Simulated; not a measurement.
# O4W2H2, PBE: a self-consistent calculation at fixed positions

Program: an electronic-structure code (development build), plane waves with its own PAW datasets. The cell is a known structure type with other elements put in, at an estimated volume. It was generated, and needn't be a real material.

## Input

Lengths are in Å, energies in eV and positions fractional. Keys for the starting density, mixing and convergence are left out.

```yaml
crystal:
  lattice:
    - [3.265073, 0.0, 0.0]
    - [1.632537, -6.625555, 0.0]
    - [0.0, 0.0, -4.102543]
  atoms:
    - { symbol: O, position: [0.074, 0.852, 0.718] }
    - { symbol: O, position: [0.926, 0.148, 0.218] }
    - { symbol: O, position: [0.294, 0.412, 0.736] }
    - { symbol: O, position: [0.706, 0.588, 0.236] }
    - { symbol: W, position: [0.678, 0.644, 0.75], spin: 1, spin_axis: [-0.10251, -0.36332, 0.92601] }
    - { symbol: W, position: [0.322, 0.356, 0.25], spin: 1, spin_axis: [-0.96135, -0.26866, 0.06021] }
    - { symbol: H, position: [0.523, 0.954, 0.542] }
    - { symbol: H, position: [0.477, 0.046, 0.042] }
kpoints:
  mp_grid: { grid: [6, 3, 5], shift: [0.0, 0.5, 0.5] }
magnetization:
  noncollinear: true
  spin_orbit: false
scf:
  occupations: { method: fermi_dirac, width: 0.0443 }
hamiltonian:
  pseudopotentials: { kind: paw }
  xc: pbe
basis:
  ecutwfc: 420
```

## Result

- Free energy: -23063.4670 eV per cell, -2882.9334 eV per atom (its zero depends on the PAW datasets)
- Energy extrapolated to zero smearing: -23063.4535 eV per cell
- Valence electrons: 54
- k-points at the start of the run: 30
- Spin: spinor wavefunctions, with every site's spin moment under 0.01 μB

Electrons near each atom are the smooth valence density's integral over a sphere (radii in Å: O 0.95, W 1.40, H 0.66). The spheres may overlap, only waves up to 11 Å⁻¹ are summed, and the values aren't ionic charges.

| Atom | Electrons |
|---|---|
| O 1 | 5.51 |
| O 2 | 5.51 |
| O 3 | 5.74 |
| O 4 | 5.74 |
| W 5 | 12.39 |
| W 6 | 12.39 |
| H 7 | 0.45 |
| H 8 | 0.45 |

Long-wave Fourier components of the smooth valence density, as its integral over the cell times exp(-iG·r), in electrons:

| h k l | d, Å | Re | Im |
|---|---|---|---|
| 0 1 0 | 6.626 | -15.7 | 0.00 |
| 0 1 1 | 3.488 | -15.7 | -1.49 |
| 0 1 -1 | 3.488 | 15.7 | -1.49 |
| 0 2 0 | 3.313 | -1.24 | 0.00 |
| 1 0 0 | 3.170 | -2.17 | 0.00 |
| 1 1 0 | 3.170 | -2.17 | 0.00 |
| 1 2 0 | 2.626 | 18.5 | 0.00 |
| 1 -1 0 | 2.626 | 18.5 | 0.00 |
| 0 2 1 | 2.577 | -2.87 | -2.67 |
| 0 2 -1 | 2.577 | 2.87 | -2.67 |
| 1 0 1 | 2.509 | 0.31 | 1.19 |
| 1 0 -1 | 2.509 | -0.31 | 1.19 |
| 1 1 1 | 2.509 | -0.31 | -1.19 |
| 1 1 -1 | 2.509 | 0.31 | -1.19 |

This state isn't known to be the ground state.
